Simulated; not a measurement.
# Pb3C6Se6, r2SCAN: a self-consistent calculation at fixed positions

Program: an electronic-structure code (development build), plane waves with its own PAW datasets. The cell is a known structure type with other elements put in, at an estimated volume, with no exact symmetry. It was generated, and needn't be a real material.

## Input

Lengths are in Å, energies in eV and positions fractional. Keys for the starting density, mixing and convergence are left out.

```yaml
crystal:
  lattice:
    - [9.19242397, 0.04279828, 0.05514034]
    - [-4.55914221, 8.23511734, -0.09322102]
    - [0.02434318, -0.03346716, 4.14351534]
  atoms:
    - { symbol: Pb, position: [0.499528, 0.500021, 0.500166] }
    - { symbol: Pb, position: [0.999169, 0.499506, 0.504212] }
    - { symbol: Pb, position: [0.497093, 0.99837, 0.5078] }
    - { symbol: C, position: [0.910566, 0.822827, 0.000112] }
    - { symbol: C, position: [0.084812, 0.910295, 0.003164] }
    - { symbol: C, position: [0.174346, 0.088815, 0.000211] }
    - { symbol: C, position: [0.087258, 0.176934, 0.995804] }
    - { symbol: C, position: [0.912018, 0.090973, 0.995618] }
    - { symbol: C, position: [0.824933, 0.916743, 0.005027] }
    - { symbol: Se, position: [0.795769, 0.595025, 0.99537] }
    - { symbol: Se, position: [0.206856, 0.795756, 0.003504] }
    - { symbol: Se, position: [0.407756, 0.203129, 0.992144] }
    - { symbol: Se, position: [0.206374, 0.412989, 0.009754] }
    - { symbol: Se, position: [0.797631, 0.205429, 0.998339] }
    - { symbol: Se, position: [0.592483, 0.793981, 0.999174] }
kpoints:
  mp_grid: { grid: [3, 2, 4], shift: [0.5, 0.0, 0.0] }
magnetization:
  spin_polarized: false
scf:
  occupations: { method: fermi_dirac }
  lower_state_search: "off"
hamiltonian:
  pseudopotentials: { kind: paw }
  xc: r2scan
basis:
  ecutwfc: 500
```

## Result

- Free energy: -70140.2202 eV per cell, -4676.0147 eV per atom (its zero depends on the PAW datasets)
- Energy extrapolated to zero smearing: -70140.2180 eV per cell
- Valence electrons: 162
- k-points at the start of the run: 14
- Spin: not polarised

Electrons near each atom are the smooth valence density's integral over a sphere (radii in Å: Pb 1.40, C 1.06, Se 1.40). The spheres may overlap, only waves up to 11 Å⁻¹ are summed, and the values aren't ionic charges.

| Atom | Electrons |
|---|---|
| Pb 1 | 11.83 |
| Pb 2 | 11.82 |
| Pb 3 | 11.83 |
| C 4 | 4.50 |
| C 5 | 4.43 |
| C 6 | 4.44 |
| C 7 | 4.49 |
| C 8 | 4.54 |
| C 9 | 4.44 |
| Se 10 | 15.26 |
| Se 11 | 15.24 |
| Se 12 | 15.25 |
| Se 13 | 15.17 |
| Se 14 | 15.32 |
| Se 15 | 15.27 |

Long-wave Fourier components of the smooth valence density, as its integral over the cell times exp(-iG·r), in electrons:

| h k l | d, Å | Re | Im |
|---|---|---|---|
| 0 1 0 | 8.255 | -5.12 | 0.65 |
| 1 0 0 | 8.063 | -4.96 | -0.24 |
| 1 -1 0 | 8.000 | -4.72 | 0.46 |
| 1 1 0 | 4.741 | -19.1 | -0.32 |
| 1 -2 0 | 4.703 | -19.3 | -1.06 |
| 2 -1 0 | 4.596 | -19.1 | 1.21 |
| 0 0 1 | 4.143 | 65.8 | 0.88 |
| 0 2 0 | 4.128 | -1.89 | -0.64 |
| 2 0 0 | 4.032 | -2.18 | 1.45 |
| 2 -2 0 | 4.000 | -1.40 | -0.31 |
| 0 1 -1 | 3.727 | 13.4 | -0.25 |
| 1 -1 1 | 3.707 | 15.3 | 0.04 |
| 1 0 1 | 3.689 | 12.7 | -0.73 |
| 1 0 -1 | 3.681 | 14.9 | 1.00 |

This state isn't known to be the ground state.
